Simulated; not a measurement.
# Ti4As4, PBE: a self-consistent calculation at fixed positions

Program: an electronic-structure code (development build), plane waves with its own PAW datasets. The cell is a known structure type with other elements put in, at an estimated volume. It was generated, and needn't be a real material.

## Input

Lengths are in Å, energies in eV and positions fractional. Keys for the starting density, mixing and convergence are left out.

```yaml
crystal:
  lattice:
    - [3.683374, 0.0, 0.0]
    - [-1.841687, 3.189898, 0.0]
    - [0.0, 0.0, 12.319853]
  atoms:
    - { symbol: Ti, position: [0.33333, 0.66667, 0.125] }
    - { symbol: Ti, position: [0.66666, 0.33333, 0.625] }
    - { symbol: Ti, position: [0.33333, 0.66667, 0.375] }
    - { symbol: Ti, position: [0.66667, 0.33334, 0.875] }
    - { symbol: As, position: [0.0, 0.0, 0.0] }
    - { symbol: As, position: [0.0, 0.0, 0.5] }
    - { symbol: As, position: [0.66667, 0.33333, 0.25] }
    - { symbol: As, position: [0.33334, 0.66667, 0.75] }
kpoints:
  mp_grid: { grid: [6, 6, 2], shift: [0.0, 0.0, 0.0] }
magnetization:
  spin_polarized: false
scf:
  occupations: { method: fermi_dirac }
  lower_state_search: "off"
hamiltonian:
  pseudopotentials: { kind: paw }
  xc: pbe
basis:
  ecutwfc: 420
```

## Result

- Free energy: -29430.4837 eV per cell, -3678.8105 eV per atom (its zero depends on the PAW datasets)
- Energy extrapolated to zero smearing: -29430.3935 eV per cell
- Valence electrons: 108
- k-points at the start of the run: 14
- Spin: not polarised

Electrons near each atom are the smooth valence density's integral over a sphere (radii in Å: Ti 1.40, As 1.40). The spheres may overlap, only waves up to 11 Å⁻¹ are summed, and the values aren't ionic charges.

| Atom | Electrons |
|---|---|
| Ti 1 | 10.89 |
| Ti 2 | 10.89 |
| Ti 3 | 10.89 |
| Ti 4 | 10.89 |
| As 5 | 14.34 |
| As 6 | 14.34 |
| As 7 | 14.33 |
| As 8 | 14.33 |

Long-wave Fourier components of the smooth valence density, as its integral over the cell times exp(-iG·r), in electrons:

| h k l | d, Å | Re | Im |
|---|---|---|---|
| 0 0 2 | 6.160 | -0.05 | 0.00 |
| 0 1 0 | 3.190 | -4.75 | 0.00 |
| 1 0 0 | 3.190 | -4.75 | 0.00 |
| 1 -1 0 | 3.190 | -4.75 | 0.00 |
| 0 1 1 | 3.088 | 0.45 | 0.00 |
| 0 1 -1 | 3.088 | -0.45 | 0.00 |
| 1 0 1 | 3.088 | -0.45 | 0.00 |
| 1 0 -1 | 3.088 | 0.45 | 0.00 |
| 1 -1 1 | 3.088 | 0.45 | 0.00 |
| 1 -1 -1 | 3.088 | -0.45 | 0.00 |
| 0 0 4 | 3.080 | 11.6 | 0.00 |
| 0 1 2 | 2.833 | 29.1 | 0.00 |
| 0 1 -2 | 2.833 | 29.1 | 0.00 |
| 1 0 2 | 2.833 | 29.1 | 0.00 |

This state isn't known to be the ground state.
